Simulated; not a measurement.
# Co2F6Tl2, PBE +U: a self-consistent calculation at fixed positions

Program: an electronic-structure code (development build), plane waves with its own PAW datasets. The cell is a known structure type with other elements put in, at an estimated volume. It was generated, and needn't be a real material.

## Input

Lengths are in Å, energies in eV and positions fractional. Keys for the starting density, mixing and convergence are left out.

```yaml
crystal:
  lattice:
    - [4.17826067, 0.0, 0.0]
    - [0.0, 4.17826067, 0.0]
    - [0.0, 0.0, 8.35652134]
  symmetry: { detect: false, time_reversal: true }
  atoms:
    - { symbol: Co, position: [0.0, 0.0, 0.0], spin: 3.0 }
    - { symbol: Co, position: [0.0, 0.0, 0.5], spin: -3.0 }
    - { symbol: F, position: [0.5, 0.0, 0.0] }
    - { symbol: F, position: [0.5, 0.0, 0.5] }
    - { symbol: F, position: [0.0, 0.5, 0.0] }
    - { symbol: F, position: [0.0, 0.5, 0.5] }
    - { symbol: F, position: [0.0, 0.0, 0.25] }
    - { symbol: F, position: [0.0, 0.0, 0.75] }
    - { symbol: Tl, position: [0.5, 0.5, 0.25] }
    - { symbol: Tl, position: [0.5, 0.5, 0.75] }
kpoints:
  mp_grid: { grid: [4, 4, 2], shift: [0.0, 0.0, 0.0] }
magnetization:
  spin_polarized: true
scf:
  occupations: { method: fermi_dirac }
hamiltonian:
  pseudopotentials: { kind: paw }
  xc: pbe
  hubbard:
    projectors: all-electron-ortho-atomic
    sites: [{ species: Co, l: d, u_eff: 2.34 }]
basis:
  ecutwfc: 420
```

## Result

- Free energy: -37990.8638 eV per cell, -3799.0864 eV per atom (its zero depends on the PAW datasets)
- Energy extrapolated to zero smearing: -37990.8638 eV per cell
- Valence electrons: 102
- k-points at the start of the run: 20
- Spin: collinear
- Total spin moment of the cell: about 0.0 μB

Electrons near each atom are the smooth valence density's integral over a sphere (radii in Å: Co 1.39, F 0.96, Tl 1.40). The spheres may overlap, only waves up to 11 Å⁻¹ are summed, and the values aren't ionic charges. The spin moments are the program's own, from other spheres that don't overlap.

| Atom | Electrons | Spin moment, μB |
|---|---|---|
| Co 1 | 16.19 | 2.62 |
| Co 2 | 16.19 | -2.62 |
| F 3 | 6.70 | 0.06 |
| F 4 | 6.70 | -0.06 |
| F 5 | 6.70 | 0.06 |
| F 6 | 6.70 | -0.06 |
| F 7 | 6.70 | 0.00 |
| F 8 | 6.70 | 0.00 |
| Tl 9 | 11.07 | 0.00 |
| Tl 10 | 11.07 | 0.00 |

Long-wave Fourier components of the smooth valence density, as its integral over the cell times exp(-iG·r), in electrons:

| h k l | d, Å | Re | Im |
|---|---|---|---|
| 0 0 2 | 4.178 | 22.4 | 0.00 |
| 0 1 0 | 4.178 | 22.4 | 0.00 |
| 1 0 0 | 4.178 | 22.4 | 0.00 |
| 0 1 1 | 3.737 | -0.02 | 0.00 |
| 0 1 -1 | 3.737 | 0.02 | 0.00 |
| 0 1 2 | 2.954 | 27.3 | 0.00 |
| 0 1 -2 | 2.954 | 27.3 | 0.00 |
| 1 0 2 | 2.954 | 27.4 | 0.00 |
| 1 0 -2 | 2.954 | 27.2 | 0.00 |
| 1 1 0 | 2.954 | 27.3 | 0.00 |
| 1 -1 0 | 2.954 | 27.3 | 0.00 |
| 1 1 1 | 2.785 | -0.05 | 0.00 |
| 1 1 -1 | 2.785 | -0.03 | 0.00 |
| 1 -1 1 | 2.785 | 0.05 | 0.00 |

This state isn't known to be the ground state.
